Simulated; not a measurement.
# CuF3, r2SCAN +U with spin-orbit coupling: a self-consistent calculation at fixed positions

Program: an electronic-structure code (development build), plane waves with its own PAW datasets. The cell is a known structure type with other elements put in, at an estimated volume. It was generated, and needn't be a real material.

## Input

Lengths are in Å, energies in eV and positions fractional. Keys for the starting density, mixing and convergence are left out.

```yaml
crystal:
  lattice:
    - [3.7148614, 0.0, 0.0]
    - [0.0, 3.7148614, 0.0]
    - [0.0, 0.0, 3.7148614]
  atoms:
    - { symbol: Cu, position: [0.0, 0.0, 0.0] }
    - { symbol: F, position: [0.5, 0.0, 0.0] }
    - { symbol: F, position: [0.0, 0.5, 0.0] }
    - { symbol: F, position: [0.0, 0.0, 0.5] }
kpoints:
  mp_grid: { grid: [5, 5, 5], shift: [0.5, 0.5, 0.5] }
magnetization:
  noncollinear: true
  spin_orbit: true
scf:
  occupations: { method: fermi_dirac, width: 0.0484 }
hamiltonian:
  pseudopotentials: { kind: paw_fr }
  xc: r2scan
  hubbard:
    projectors: all-electron-ortho-atomic
    sites: [{ species: Cu, l: d, u: 2.8, j: 0.62 }]
basis:
  ecutwfc: 500
```

## Result

- Free energy: -9055.2824 eV per cell, -2263.8206 eV per atom (its zero depends on the PAW datasets)
- Energy extrapolated to zero smearing: -9055.2776 eV per cell
- Valence electrons: 40
- k-points at the start of the run: 10
- Spin: spinor wavefunctions, with every site's spin moment under 0.01 μB

Electrons near each atom are the smooth valence density's integral over a sphere (radii in Å: Cu 1.40, F 0.96). The spheres may overlap, only waves up to 11 Å⁻¹ are summed, and the values aren't ionic charges.

| Atom | Electrons |
|---|---|
| Cu 1 | 19.89 |
| F 2 | 6.72 |
| F 3 | 6.72 |
| F 4 | 6.72 |

Eigenvalues of the Hubbard occupation matrices (spin and orbital together):

- Cu 1 3d: 0.74 0.74 0.74 0.74 0.99 0.99 0.99 0.99 0.99 0.99

Long-wave Fourier components of the smooth valence density, as its integral over the cell times exp(-iG·r), in electrons:

| h k l | d, Å | Re | Im |
|---|---|---|---|
| 0 0 1 | 3.715 | 21.3 | 0.00 |
| 0 1 0 | 3.715 | 21.3 | 0.00 |
| 1 0 0 | 3.715 | 21.3 | 0.00 |
| 0 1 1 | 2.627 | 8.32 | 0.00 |
| 0 1 -1 | 2.627 | 8.32 | 0.00 |
| 1 0 1 | 2.627 | 8.32 | 0.00 |
| 1 0 -1 | 2.627 | 8.32 | 0.00 |
| 1 1 0 | 2.627 | 8.32 | 0.00 |
| 1 -1 0 | 2.627 | 8.32 | 0.00 |
| 1 1 1 | 2.145 | -0.89 | 0.00 |
| 1 1 -1 | 2.145 | -0.89 | 0.00 |
| 1 -1 1 | 2.145 | -0.89 | 0.00 |
| 1 -1 -1 | 2.145 | -0.89 | 0.00 |
| 0 0 2 | 1.857 | 21.6 | 0.00 |

A later search on this cell and these settings reached a state 30 meV per atom lower, so the state above isn't the ground state.
